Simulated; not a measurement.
# Zr3GeO8, r2SCAN: a self-consistent calculation at fixed positions

Program: an electronic-structure code (development build), plane waves with its own PAW datasets. The cell is strained, with displaced atoms. It was generated, and needn't be a real material.

## Input

Lengths are in Å, energies in eV and positions fractional. Keys for the starting density, mixing and convergence are left out.

```yaml
crystal:
  lattice:
    - [-0.000282, 5.088635, -0.066805]
    - [4.953879, -0.000282, -0.057861]
    - [2.537214, 2.613931, -5.503157]
  atoms:
    - { symbol: Zr, position: [0.504103, 0.504389, 0.994322] }
    - { symbol: Zr, position: [0.769383, 0.236033, 0.491906] }
    - { symbol: Zr, position: [0.244763, 0.754811, 0.5134] }
    - { symbol: Ge, position: [0.009282, 0.984014, 0.992795] }
    - { symbol: O, position: [0.539511, 0.5481, 0.319693] }
    - { symbol: O, position: [0.445115, 0.870634, 0.692566] }
    - { symbol: O, position: [0.155175, 0.150303, 0.311948] }
    - { symbol: O, position: [0.840995, 0.449683, 0.690954] }
    - { symbol: O, position: [0.318635, 0.298593, 0.804834] }
    - { symbol: O, position: [0.689655, 0.164053, 0.189956] }
    - { symbol: O, position: [0.879838, 0.883254, 0.814385] }
    - { symbol: O, position: [0.107343, 0.672209, 0.1939] }
kpoints:
  mp_grid: { grid: [4, 4, 4], shift: [0.5, 0.0, 0.5] }
magnetization:
  spin_polarized: false
scf:
  occupations: { method: cold, width: 0.0637 }
  lower_state_search: "off"
hamiltonian:
  pseudopotentials: { kind: paw }
  xc: r2scan
basis:
  ecutwfc: 500
```

## Result

- Free energy: -21453.5742 eV per cell, -1787.7978 eV per atom (its zero depends on the PAW datasets)
- Energy extrapolated to zero smearing: -21453.5742 eV per cell
- Valence electrons: 98
- k-points at the start of the run: 32
- Spin: not polarised

Electrons near each atom are the smooth valence density's integral over a sphere (radii in Å: Zr 1.40, Ge 1.40, O 0.95). The spheres may overlap, only waves up to 11 Å⁻¹ are summed, and the values aren't ionic charges.

| Atom | Electrons |
|---|---|
| Zr 1 | 9.98 |
| Zr 2 | 10.27 |
| Zr 3 | 10.12 |
| Ge 4 | 13.97 |
| O 5 | 5.76 |
| O 6 | 5.85 |
| O 7 | 5.87 |
| O 8 | 5.80 |
| O 9 | 5.75 |
| O 10 | 5.71 |
| O 11 | 5.82 |
| O 12 | 5.77 |

Long-wave Fourier components of the smooth valence density, as the integral over the cell of the density times exp(-iG·r), in electrons:

| h k l | d, Å | Re | Im |
|---|---|---|---|
| 0 0 1 | 5.438 | 2.37 | 1.29 |
| 1 0 1 | 4.655 | 3.50 | -0.31 |
| 1 0 0 | 4.563 | 3.83 | -0.47 |
| 0 1 1 | 4.547 | 0.64 | 3.74 |
| 0 1 0 | 4.469 | 3.16 | -0.59 |
| 1 -1 0 | 3.550 | 5.52 | -3.09 |
| 1 1 1 | 3.548 | 6.37 | 1.57 |
| 1 1 2 | 3.019 | 26.7 | -0.12 |
| 1 0 2 | 2.989 | 7.91 | 0.11 |
| 1 -1 1 | 2.975 | 26.1 | -1.14 |
| 1 -1 -1 | 2.970 | 25.2 | -3.95 |
| 0 1 2 | 2.958 | 9.37 | 3.57 |
| 1 1 0 | 2.926 | 26.2 | 0.19 |
| 1 0 -1 | 2.917 | 7.11 | 0.54 |

This state isn't known to be the ground state.
